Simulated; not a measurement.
# F6Dy2Ru, r2SCAN: a self-consistent calculation at fixed positions

Program: an electronic-structure code (development build), plane waves with its own PAW datasets. The cell is a known structure type with other elements put in, at an estimated volume. It was generated, and needn't be a real material.

## Input

Lengths are in Å, energies in eV and positions fractional. Keys for the starting density, mixing and convergence are left out.

```yaml
crystal:
  lattice:
    - [5.489207, 0.0, 0.0]
    - [-2.744604, 4.753795, 0.0]
    - [0.0, 0.0, 4.409914]
  atoms:
    - { symbol: F, position: [0.1626, 0.8374, 0.226] }
    - { symbol: F, position: [0.1626, 0.3252, 0.226] }
    - { symbol: F, position: [0.6748, 0.8374, 0.226] }
    - { symbol: F, position: [0.8374, 0.1626, 0.774] }
    - { symbol: F, position: [0.3252, 0.1626, 0.774] }
    - { symbol: F, position: [0.8374, 0.6748, 0.774] }
    - { symbol: Dy, position: [0.3333, 0.6667, 0.7088] }
    - { symbol: Dy, position: [0.6667, 0.3333, 0.2912] }
    - { symbol: Ru, position: [0.0, 0.0, 0.0] }
kpoints:
  mp_grid: { grid: [4, 4, 4], shift: [0.0, 0.0, 0.0] }
magnetization:
  spin_polarized: false
scf:
  occupations: { method: fermi_dirac }
  lower_state_search: standard
hamiltonian:
  pseudopotentials: { kind: paw }
  xc: r2scan
basis:
  ecutwfc: 500
```

## Result

- Free energy: -31981.5004 eV per cell, -3553.5000 eV per atom (its zero depends on the PAW datasets)
- Energy extrapolated to zero smearing: -31981.1234 eV per cell
- Valence electrons: 98
- k-points at the start of the run: 36 (the crystal's symmetry wasn't imposed)
- Spin: not polarised

Electrons near each atom are the smooth valence density's integral over a sphere (radii in Å: F 0.96, Dy 1.40, Ru 1.40). The spheres may overlap, only waves up to 11 Å⁻¹ are summed, and the values aren't ionic charges.

| Atom | Electrons |
|---|---|
| F 1 | 6.85 |
| F 2 | 6.85 |
| F 3 | 6.85 |
| F 4 | 6.85 |
| F 5 | 6.85 |
| F 6 | 6.85 |
| Dy 7 | 17.82 |
| Dy 8 | 17.82 |
| Ru 9 | 17.33 |

Long-wave Fourier components of the smooth valence density, as its integral over the cell times exp(-iG·r), in electrons:

| h k l | d, Å | Re | Im |
|---|---|---|---|
| 0 1 0 | 4.754 | 4.33 | 0.00 |
| 1 -1 0 | 4.754 | 4.31 | 0.00 |
| 1 0 0 | 4.754 | 4.33 | 0.00 |
| 0 0 1 | 4.410 | 10.0 | 0.00 |
| 0 1 1 | 3.233 | 1.45 | 0.00 |
| 0 1 -1 | 3.233 | 28.0 | 0.00 |
| 1 -1 1 | 3.233 | 1.46 | 0.00 |
| 1 -1 -1 | 3.233 | 28.0 | 0.00 |
| 1 0 1 | 3.233 | 28.0 | 0.00 |
| 1 0 -1 | 3.233 | 1.45 | 0.00 |
| 1 -2 0 | 2.745 | 22.7 | 0.00 |
| 1 1 0 | 2.745 | 22.7 | 0.00 |
| 2 -1 0 | 2.745 | 22.7 | 0.00 |
| 0 2 0 | 2.377 | -17.2 | 0.00 |

This state isn't known to be the ground state.
